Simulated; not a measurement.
# Mg2K2P2, r2SCAN: a self-consistent calculation at fixed positions

Program: an electronic-structure code (development build), plane waves with its own PAW datasets. The cell is a known structure type with other elements put in, then strained and with its atoms displaced. It was generated, and needn't be a real material.

## Input

Lengths are in Å, energies in eV and positions fractional. Keys for the starting density, mixing and convergence are left out.

```yaml
crystal:
  lattice:
    - [4.703288, -0.011552, -0.008439]
    - [-0.011552, 4.717114, 0.00462]
    - [-0.013622, 0.007458, 7.592244]
  atoms:
    - { symbol: Mg, position: [0.964263, 0.024182, 0.022761] }
    - { symbol: Mg, position: [0.536554, 0.532728, 0.993523] }
    - { symbol: K, position: [0.587795, 0.960008, 0.662144] }
    - { symbol: K, position: [0.937661, 0.52043, 0.360898] }
    - { symbol: P, position: [0.474666, 0.013674, 0.244398] }
    - { symbol: P, position: [0.948748, 0.484289, 0.777847] }
kpoints:
  mp_grid: { grid: [4, 4, 3], shift: [0.5, 0.0, 0.5] }
magnetization:
  spin_polarized: false
scf:
  occupations: { method: fermi_dirac, width: 0.024 }
  lower_state_search: "off"
hamiltonian:
  pseudopotentials: { kind: paw }
  xc: r2scan
basis:
  ecutwfc: 500
```

## Result

- Free energy: -8459.0742 eV per cell, -1409.8457 eV per atom (its zero depends on the PAW datasets)
- Energy extrapolated to zero smearing: -8459.0742 eV per cell
- Valence electrons: 48
- k-points at the start of the run: 24
- Spin: not polarised

Electrons near each atom are the smooth valence density's integral over a sphere (radii in Å: Mg 1.40, K 1.40, P 1.39). The spheres may overlap, only waves up to 11 Å⁻¹ are summed, and the values aren't ionic charges.

| Atom | Electrons |
|---|---|
| Mg 1 | 8.74 |
| Mg 2 | 8.79 |
| K 3 | 7.89 |
| K 4 | 7.85 |
| P 5 | 4.26 |
| P 6 | 4.36 |

Long-wave Fourier components of the smooth valence density, as the integral over the cell of the density times exp(-iG·r), in electrons:

| h k l | d, Å | Re | Im |
|---|---|---|---|
| 0 0 1 | 7.592 | 10.0 | -0.33 |
| 0 1 0 | 4.717 | -0.10 | 2.33 |
| 1 0 0 | 4.703 | 0.35 | 10.5 |
| 0 1 1 | 4.010 | -0.50 | 1.51 |
| 1 0 -1 | 4.005 | 1.66 | 5.02 |
| 0 1 -1 | 4.003 | 1.29 | -3.44 |
| 1 0 1 | 3.992 | -2.77 | -4.05 |
| 0 0 2 | 3.796 | 5.87 | -0.23 |
| 1 -1 0 | 3.339 | 1.20 | 2.68 |
| 1 1 0 | 3.322 | -0.83 | -3.47 |
| 1 -1 -1 | 3.061 | 22.7 | 2.27 |
| 1 -1 1 | 3.052 | 13.3 | 1.75 |
| 1 1 -1 | 3.045 | 20.2 | -1.62 |
| 1 1 1 | 3.042 | 17.3 | -3.53 |

This state isn't known to be the ground state.
